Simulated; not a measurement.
# Bi2O4Br2Sr2, r2SCAN: a self-consistent calculation at fixed positions

Program: an electronic-structure code (development build), plane waves with its own PAW datasets. The cell is strained, with displaced atoms. It was generated, and needn't be a real material.

## Input

Lengths are in Å, energies in eV and positions fractional. Keys for the starting density, mixing and convergence are left out.

```yaml
crystal:
  lattice:
    - [5.937224, 0.026337, -0.017476]
    - [2.939331, -6.557698, 0.033905]
    - [0.017108, 0.037547, -5.788254]
  atoms:
    - { symbol: Bi, position: [0.096999, 0.816655, 0.773449] }
    - { symbol: Bi, position: [0.913421, 0.139661, 0.221485] }
    - { symbol: O, position: [0.27184, 0.002812, 0.993562] }
    - { symbol: O, position: [0.739587, 0.984333, 0.518028] }
    - { symbol: O, position: [0.768948, 0.01577, 0.993332] }
    - { symbol: O, position: [0.277563, 0.970435, 0.46681] }
    - { symbol: Br, position: [0.699803, 0.497705, 0.792575] }
    - { symbol: Br, position: [0.205844, 0.52772, 0.288321] }
    - { symbol: Sr, position: [0.324693, 0.267987, 0.780026] }
    - { symbol: Sr, position: [0.582507, 0.822216, 0.266158] }
kpoints:
  mp_grid: { grid: [4, 3, 3], shift: [0.0, 0.0, 0.0] }
magnetization:
  spin_polarized: false
scf:
  occupations: { method: tetrahedron }
  lower_state_search: "off"
hamiltonian:
  pseudopotentials: { kind: paw }
  xc: r2scan
basis:
  ecutwfc: 500
```

## Result

- Free energy: -39799.8137 eV per cell, -3979.9814 eV per atom (its zero depends on the PAW datasets)
- Valence electrons: 88
- k-points at the start of the run: 19
- Spin: not polarised

Electrons near each atom are the smooth valence density's integral over a sphere (radii in Å: Bi 1.40, O 0.95, Br 1.40, Sr 1.40). The spheres may overlap, only waves up to 11 Å⁻¹ are summed, and the values aren't ionic charges.

| Atom | Electrons |
|---|---|
| Bi 1 | 12.53 |
| Bi 2 | 12.80 |
| O 3 | 5.64 |
| O 4 | 5.57 |
| O 5 | 5.73 |
| O 6 | 5.63 |
| Br 7 | 6.10 |
| Br 8 | 6.10 |
| Sr 9 | 7.96 |
| Sr 10 | 8.36 |

Long-wave Fourier components of the smooth valence density, as the integral over the cell of the density times exp(-iG·r), in electrons:

| h k l | d, Å | Re | Im |
|---|---|---|---|
| 0 1 0 | 6.570 | 27.3 | 3.03 |
| 0 0 1 | 5.788 | 4.70 | -0.27 |
| 1 0 0 | 5.428 | 8.15 | -3.45 |
| 1 1 0 | 5.393 | 9.46 | 2.07 |
| 0 1 -1 | 4.371 | 5.58 | 1.88 |
| 0 1 1 | 4.315 | -2.88 | -10.1 |
| 1 0 1 | 3.981 | 12.5 | 0.59 |
| 1 1 -1 | 3.946 | 12.6 | -2.03 |
| 1 1 1 | 3.945 | -4.60 | -0.13 |
| 1 0 -1 | 3.938 | -6.16 | 0.73 |
| 1 -1 0 | 3.540 | 2.36 | 3.95 |
| 1 2 0 | 3.510 | 4.98 | -1.45 |
| 0 2 0 | 3.285 | 9.66 | 3.70 |
| 1 -1 1 | 3.039 | 28.0 | 1.52 |

This state isn't known to be the ground state.
